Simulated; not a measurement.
# Ru2Zn2S2O2, r2SCAN: a self-consistent calculation at fixed positions

Program: an electronic-structure code (development build), plane waves with its own PAW datasets. The cell is a known structure type with other elements put in, at an estimated volume. It was generated, and needn't be a real material.

## Input

Lengths are in Å, energies in eV and positions fractional. Keys for the starting density, mixing and convergence are left out.

```yaml
crystal:
  lattice:
    - [3.51432042, 0.0, 0.0]
    - [1.75716021, -5.70098072, 0.0]
    - [0.0, 0.0, -5.4264008]
  atoms:
    - { symbol: Ru, position: [0.39205, 0.2159, 0.75] }
    - { symbol: Ru, position: [0.60795, 0.7841, 0.25] }
    - { symbol: Zn, position: [0.09778, 0.80444, 0.75] }
    - { symbol: Zn, position: [0.90222, 0.19556, 0.25] }
    - { symbol: S, position: [0.69394, 0.61212, 0.75] }
    - { symbol: S, position: [0.30606, 0.38788, 0.25] }
    - { symbol: O, position: [0.0, 0.0, 0.0] }
    - { symbol: O, position: [0.0, 0.0, 0.5] }
kpoints:
  mp_grid: { grid: [5, 3, 4], shift: [0.0, 0.5, 0.5] }
magnetization:
  spin_polarized: false
scf:
  occupations: { method: fermi_dirac }
  lower_state_search: "off"
hamiltonian:
  pseudopotentials: { kind: paw }
  xc: r2scan
basis:
  ecutwfc: 500
```

## Result

- Free energy: -21372.5962 eV per cell, -2671.5745 eV per atom (its zero depends on the PAW datasets)
- Energy extrapolated to zero smearing: -21372.4859 eV per cell
- Valence electrons: 80
- k-points at the start of the run: 16
- Spin: not polarised

Electrons near each atom are the smooth valence density's integral over a sphere (radii in Å: Ru 1.40, Zn 1.40, S 1.32, O 0.95). The spheres may overlap, only waves up to 11 Å⁻¹ are summed, and the values aren't ionic charges.

| Atom | Electrons |
|---|---|
| Ru 1 | 14.60 |
| Ru 2 | 14.60 |
| Zn 3 | 13.19 |
| Zn 4 | 13.19 |
| S 5 | 5.62 |
| S 6 | 5.62 |
| O 7 | 5.78 |
| O 8 | 5.78 |

Long-wave Fourier components of the smooth valence density, as its integral over the cell times exp(-iG·r), in electrons:

| h k l | d, Å | Re | Im |
|---|---|---|---|
| 0 1 0 | 5.701 | 16.7 | 0.00 |
| 0 1 1 | 3.930 | 0.03 | 0.00 |
| 0 1 -1 | 3.930 | -0.03 | 0.00 |
| 1 0 0 | 3.358 | 5.47 | 0.00 |
| 1 1 0 | 3.358 | 5.47 | 0.00 |
| 1 0 1 | 2.856 | 16.6 | 0.00 |
| 1 0 -1 | 2.856 | -16.6 | 0.00 |
| 1 1 1 | 2.856 | -16.6 | 0.00 |
| 1 1 -1 | 2.856 | 16.6 | 0.00 |
| 0 2 0 | 2.850 | -20.2 | 0.00 |
| 0 0 2 | 2.713 | -29.4 | 0.00 |
| 1 2 0 | 2.580 | 14.6 | 0.00 |
| 1 -1 0 | 2.580 | 14.6 | 0.00 |
| 0 2 1 | 2.523 | 0.75 | 0.00 |

This state isn't known to be the ground state.
